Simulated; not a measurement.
# Cd2Si2Ca, HSE06 with spin-orbit coupling: a self-consistent calculation at fixed positions

Program: an electronic-structure code (development build), plane waves with its own PAW datasets. The cell is a known structure type with other elements put in, then strained and with its atoms displaced. It was generated, and needn't be a real material.

## Input

Lengths are in Å, energies in eV and positions fractional. Keys for the starting density, mixing and convergence are left out.

```yaml
crystal:
  lattice:
    - [2.1226, 3.713662, -0.005527]
    - [-2.10491, 3.703449, -0.003619]
    - [-0.00323, -0.00894, 7.229145]
  atoms:
    - { symbol: Cd, position: [0.285231, 0.370812, 0.637899] }
    - { symbol: Cd, position: [0.710485, 0.646702, 0.381477] }
    - { symbol: Si, position: [0.323245, 0.354344, 0.268455] }
    - { symbol: Si, position: [0.639447, 0.693661, 0.72748] }
    - { symbol: Ca, position: [0.012651, 0.04801, 0.001827] }
kpoints:
  mp_grid: { grid: [3, 3, 2], shift: [0, 0, 0] }
magnetization:
  noncollinear: true
  spin_orbit: true
scf:
  occupations: { method: fermi_dirac }
hamiltonian:
  pseudopotentials: { kind: paw_fr }
  xc: hse06
basis:
  ecutwfc: 420
```

## Result

The hybrid ran on the mesh above. Its free energy and density were then corrected to a 5×5×3 mesh, by adding the change that a PBE run showed between the two meshes.

- Free energy: -19603.7931 eV per cell, -3920.7586 eV per atom (its zero depends on the PAW datasets)
- Valence electrons: 58
- k-points at the start of the run: 10
- Spin: spinor wavefunctions, with every site's spin moment under 0.01 μB

Electrons near each atom are the smooth valence density's integral over a sphere (radii in Å: Cd 1.40, Si 1.40, Ca 1.40). The spheres may overlap, only waves up to 11 Å⁻¹ are summed, and the values aren't ionic charges.

| Atom | Electrons |
|---|---|
| Cd 1 | 19.00 |
| Cd 2 | 19.02 |
| Si 3 | 3.31 |
| Si 4 | 3.40 |
| Ca 5 | 8.37 |

Long-wave Fourier components of the smooth valence density, as its integral over the cell times exp(-iG·r), in electrons:

| h k l | d, Å | Re | Im |
|---|---|---|---|
| 0 0 1 | 7.229 | -17.6 | 1.45 |
| 1 1 0 | 3.708 | -13.6 | -1.65 |
| 1 0 0 | 3.680 | -2.46 | -0.83 |
| 0 1 0 | 3.665 | -15.0 | -0.60 |
| 0 0 2 | 3.615 | 1.97 | -0.09 |
| 1 1 -1 | 3.303 | 31.6 | -1.52 |
| 1 1 1 | 3.296 | 3.17 | -1.84 |
| 1 0 -1 | 3.283 | -7.05 | -1.29 |
| 1 0 1 | 3.277 | 28.3 | -2.00 |
| 0 1 -1 | 3.270 | 5.27 | -2.14 |
| 0 1 1 | 3.268 | 31.6 | -4.83 |
| 1 1 -2 | 2.592 | -13.4 | -3.26 |
| 1 1 2 | 2.585 | 24.5 | -5.11 |
| 1 0 -2 | 2.581 | 28.5 | 2.92 |

This state isn't known to be the ground state.
